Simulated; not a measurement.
# SrBi2C6, r2SCAN: a self-consistent calculation at fixed positions

Program: an electronic-structure code (development build), plane waves with its own PAW datasets. The cell is a known structure type with other elements put in, at an estimated volume. It was generated, and needn't be a real material.

## Input

Lengths are in Å, energies in eV and positions fractional. Keys for the starting density, mixing and convergence are left out.

```yaml
crystal:
  lattice:
    - [2.727504, 4.724175, 0.0]
    - [-2.727504, 4.724175, 0.0]
    - [0.0, 0.0, 5.257507]
  atoms:
    - { symbol: Sr, position: [0.0, 0.0, 0.0] }
    - { symbol: Bi, position: [0.33333, 0.33334, 0.5] }
    - { symbol: Bi, position: [0.66667, 0.66666, 0.5] }
    - { symbol: C, position: [0.6278, 0.3722, 0.2764] }
    - { symbol: C, position: [0.0, 0.6278, 0.2764] }
    - { symbol: C, position: [0.3722, 0.0, 0.2764] }
    - { symbol: C, position: [0.0, 0.3722, 0.7236] }
    - { symbol: C, position: [0.3722, 0.6278, 0.7236] }
    - { symbol: C, position: [0.6278, 0.0, 0.7236] }
kpoints:
  mp_grid: { grid: [4, 4, 4], shift: [0.0, 0.0, 0.0] }
magnetization:
  spin_polarized: false
scf:
  occupations: { method: fermi_dirac }
  lower_state_search: "off"
hamiltonian:
  pseudopotentials: { kind: paw }
  xc: r2scan
basis:
  ecutwfc: 500
```

## Result

- Free energy: -29854.9236 eV per cell, -3317.2137 eV per atom (its zero depends on the PAW datasets)
- Energy extrapolated to zero smearing: -29854.8326 eV per cell
- Valence electrons: 64
- k-points at the start of the run: 13
- Spin: not polarised

Electrons near each atom are the smooth valence density's integral over a sphere (radii in Å: Sr 1.40, Bi 1.40, C 1.06). The spheres may overlap, only waves up to 11 Å⁻¹ are summed, and the values aren't ionic charges.

| Atom | Electrons |
|---|---|
| Sr 1 | 8.27 |
| Bi 2 | 13.82 |
| Bi 3 | 13.82 |
| C 4 | 3.64 |
| C 5 | 3.64 |
| C 6 | 3.64 |
| C 7 | 3.64 |
| C 8 | 3.64 |
| C 9 | 3.64 |

Long-wave Fourier components of the smooth valence density, as its integral over the cell times exp(-iG·r), in electrons:

| h k l | d, Å | Re | Im |
|---|---|---|---|
| 0 0 1 | 5.258 | -19.2 | 0.00 |
| 1 0 0 | 4.724 | -6.55 | 0.00 |
| 1 1 0 | 4.724 | -6.55 | 0.00 |
| 0 1 0 | 4.724 | -6.55 | 0.00 |
| 0 1 1 | 3.514 | 14.9 | 0.00 |
| 0 1 -1 | 3.514 | 14.9 | 0.00 |
| 1 0 1 | 3.514 | 14.9 | 0.00 |
| 1 0 -1 | 3.514 | 14.9 | 0.00 |
| 1 1 1 | 3.514 | 14.9 | 0.00 |
| 1 1 -1 | 3.514 | 14.9 | 0.00 |
| 1 -1 0 | 2.728 | 12.3 | 0.00 |
| 2 1 0 | 2.728 | 12.3 | 0.00 |
| 1 2 0 | 2.728 | 12.3 | 0.00 |
| 0 0 2 | 2.629 | 6.28 | 0.00 |

This state isn't known to be the ground state.
